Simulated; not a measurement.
# Pt2, PBE: a self-consistent calculation at fixed positions

Program: an electronic-structure code (development build), plane waves with its own PAW datasets. The cell is a known structure type with other elements put in, then strained and with its atoms displaced. It was generated, and needn't be a real material.

## Input

Lengths are in Å, energies in eV and positions fractional. Keys for the starting density, mixing and convergence are left out.

```yaml
crystal:
  lattice:
    - [0.065552, 3.161485, -0.019838]
    - [3.524222, -1.506269, 0.05089]
    - [-0.169671, 0.093334, -14.347764]
  atoms:
    - { symbol: Pt, position: [0.857356, 0.634572, 0.748705] }
    - { symbol: Pt, position: [0.180426, 0.337191, 0.234292] }
kpoints:
  mp_grid: { grid: [6, 5, 2], shift: [0.0, 0.5, 0.0] }
magnetization:
  spin_polarized: false
scf:
  occupations: { method: fermi_dirac }
  lower_state_search: "off"
hamiltonian:
  pseudopotentials: { kind: paw }
  xc: pbe
basis:
  ecutwfc: 420
```

## Result

- Free energy: -25038.6954 eV per cell, -12519.3477 eV per atom (its zero depends on the PAW datasets)
- Energy extrapolated to zero smearing: -25038.5180 eV per cell
- Valence electrons: 36
- k-points at the start of the run: 32
- Spin: not polarised

Electrons near each atom are the smooth valence density's integral over a sphere (radii in Å: Pt 1.40). The spheres may overlap, only waves up to 11 Å⁻¹ are summed, and the values aren't ionic charges.

| Atom | Electrons |
|---|---|
| Pt 1 | 16.39 |
| Pt 2 | 16.39 |

Long-wave Fourier components of the smooth valence density, as its integral over the cell times exp(-iG·r), in electrons:

| h k l | d, Å | Re | Im |
|---|---|---|---|
| 0 0 1 | 14.344 | 1.59 | 0.08 |
| 0 0 2 | 7.172 | -32.3 | -3.46 |
| 0 0 3 | 4.781 | -3.88 | -0.63 |
| 0 0 4 | 3.586 | 23.9 | 5.19 |
| 0 1 0 | 3.554 | -14.6 | -1.30 |
| 0 1 -1 | 3.469 | 18.8 | 0.67 |
| 0 1 1 | 3.431 | -19.8 | -2.83 |
| 0 1 -2 | 3.215 | 15.2 | -0.28 |
| 0 1 2 | 3.155 | 11.5 | 2.28 |
| 1 0 0 | 2.933 | 11.1 | -1.33 |
| 0 1 -3 | 2.885 | -14.9 | 1.07 |
| 1 0 1 | 2.875 | -17.1 | 1.12 |
| 1 0 -1 | 2.872 | 17.9 | -3.11 |
| 0 0 5 | 2.869 | 4.49 | 1.23 |

This state isn't known to be the ground state.
